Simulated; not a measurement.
# NiF8B2, PBEsol: a self-consistent calculation at fixed positions

Program: an electronic-structure code (development build), plane waves with its own PAW datasets. The cell is a slab in vacuum. It was generated, and needn't be a real material.

## Input

Lengths are in Å, energies in eV and positions fractional. Keys for the starting density, mixing and convergence are left out.

```yaml
crystal:
  lattice:
    - [6.252262, 0.0, 0.0]
    - [1.569166, 4.143802, 0.0]
    - [0.0, 0.0, 20.85548835]
  atoms:
    - { symbol: Ni, position: [0.776232, 0.084684, 0.54327412] }
    - { symbol: F, position: [0.094549, 0.12231, 0.46250629] }
    - { symbol: F, position: [0.76188, 0.928345, 0.42046825] }
    - { symbol: F, position: [0.371743, 0.226969, 0.49757173] }
    - { symbol: F, position: [0.148638, 0.985014, 0.59243342] }
    - { symbol: F, position: [0.204197, 0.48489, 0.41474094] }
    - { symbol: F, position: [0.492705, 0.653386, 0.57681181] }
    - { symbol: F, position: [0.670872, 0.584437, 0.46493456] }
    - { symbol: F, position: [0.048567, 0.550438, 0.50971732] }
    - { symbol: B, position: [0.175722, 0.369836, 0.47071992] }
    - { symbol: B, position: [0.669217, 0.722179, 0.40756658] }
kpoints:
  mp_grid: { grid: [3, 4, 1], shift: [0.5, 0.0, 0.0] }
magnetization:
  spin_polarized: false
scf:
  occupations: { method: fermi_dirac }
  lower_state_search: "off"
hamiltonian:
  pseudopotentials: { kind: paw }
  xc: pbesol
efield:
  axis: 3
  dipole_correction: true
basis:
  ecutwfc: 420
```

## Result

- Free energy: -12504.4440 eV per cell, -1136.7676 eV per atom (its zero depends on the PAW datasets)
- Energy extrapolated to zero smearing: -12504.1965 eV per cell
- Valence electrons: 80
- k-points at the start of the run: 7
- Spin: not polarised

Electrons near each atom are the smooth valence density's integral over a sphere (radii in Å: Ni 1.38, F 0.96, B 1.15). The spheres may overlap, only waves up to 11 Å⁻¹ are summed, and the values aren't ionic charges.

| Atom | Electrons |
|---|---|
| Ni 1 | 16.43 |
| F 2 | 6.85 |
| F 3 | 6.84 |
| F 4 | 6.92 |
| F 5 | 6.39 |
| F 6 | 6.89 |
| F 7 | 6.41 |
| F 8 | 6.79 |
| F 9 | 6.98 |
| B 10 | 8.52 |
| B 11 | 4.92 |

Long-wave Fourier components of the smooth valence density, as its integral over the cell times exp(-iG·r), in electrons:

| h k l | d, Å | Re | Im |
|---|---|---|---|
| 0 0 1 | 20.855 | -74.1 | 0.07 |
| 0 0 2 | 10.428 | 58.1 | -0.34 |
| 0 0 3 | 6.952 | -36.7 | 0.87 |
| 1 0 0 | 5.847 | 6.44 | 5.43 |
| 1 0 1 | 5.630 | -6.42 | -6.78 |
| 1 0 -1 | 5.630 | -5.87 | -4.36 |
| 0 0 4 | 5.214 | 15.4 | -1.56 |
| 1 0 2 | 5.100 | 6.73 | 8.02 |
| 1 0 -2 | 5.100 | 3.94 | 3.52 |
| 1 0 3 | 4.475 | -7.99 | -8.41 |
| 1 0 -3 | 4.475 | -0.52 | -2.62 |
| 0 0 5 | 4.171 | 1.14 | 2.21 |
| 0 1 0 | 4.144 | 7.57 | -4.99 |
| 1 1 0 | 4.143 | 1.15 | 7.99 |

This state isn't known to be the ground state.
